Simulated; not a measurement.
# Ru2NiBTm, r2SCAN: a self-consistent calculation at fixed positions

Program: an electronic-structure code (development build), plane waves with its own PAW datasets. The cell is a crystal's, with a point defect. It was generated, and needn't be a real material.

## Input

Lengths are in Å, energies in eV and positions fractional. Keys for the starting density, mixing and convergence are left out.

```yaml
crystal:
  lattice:
    - [4.167602, -0.053022, 0.010956]
    - [-0.053022, 4.105955, 0.056611]
    - [0.010956, 0.056611, 4.043035]
  atoms:
    - { symbol: Ru, position: [0.986805, 0.49573, 0.489638] }
    - { symbol: Ni, position: [0.492116, 0.98731, 0.496127] }
    - { symbol: Ru, position: [0.500561, 0.520912, 0.012429] }
    - { symbol: B, position: [0.50575, 0.508405, 0.501077] }
    - { symbol: Tm, position: [0.022158, 0.008968, 0.993283] }
kpoints:
  mp_grid: { grid: [4, 5, 5], shift: [0.0, 0.5, 0.5] }
magnetization:
  spin_polarized: false
scf:
  occupations: { method: cold, width: 0.0757 }
  lower_state_search: standard
hamiltonian:
  pseudopotentials: { kind: paw }
  xc: r2scan
basis:
  ecutwfc: 500
```

## Result

- Free energy: -30705.9010 eV per cell, -6141.1802 eV per atom (its zero depends on the PAW datasets)
- Energy extrapolated to zero smearing: -30705.9047 eV per cell
- Valence electrons: 76
- k-points at the start of the run: 51
- Spin: not polarised

Electrons near each atom are the smooth valence density's integral over a sphere (radii in Å: Ru 1.40, Ni 1.38, B 1.15, Tm 1.40). The spheres may overlap, only waves up to 11 Å⁻¹ are summed, and the values aren't ionic charges.

| Atom | Electrons |
|---|---|
| Ru 1 | 15.37 |
| Ni 2 | 17.85 |
| Ru 3 | 15.45 |
| B 4 | 3.58 |
| Tm 5 | 21.03 |

Long-wave Fourier components of the smooth valence density, as its integral over the cell times exp(-iG·r), in electrons:

| h k l | d, Å | Re | Im |
|---|---|---|---|
| 1 0 0 | 4.167 | 0.83 | -2.20 |
| 0 1 0 | 4.104 | 7.54 | 1.57 |
| 0 0 1 | 4.042 | 0.98 | -1.32 |
| 1 -1 0 | 2.962 | 3.30 | -0.19 |
| 0 1 1 | 2.921 | 3.58 | 1.13 |
| 1 0 1 | 2.910 | 11.5 | -1.20 |
| 1 0 -1 | 2.893 | 11.2 | -3.38 |
| 1 1 0 | 2.887 | 3.07 | -7.14 |
| 0 1 -1 | 2.840 | 3.15 | -2.19 |
| 1 -1 -1 | 2.408 | 39.5 | -0.87 |
| 1 1 1 | 2.376 | 38.8 | -0.40 |
| 1 -1 1 | 2.371 | 39.2 | 0.64 |
| 1 1 -1 | 2.323 | 38.1 | -1.85 |
| 2 0 0 | 2.083 | 35.1 | -1.31 |

This state isn't known to be the ground state.
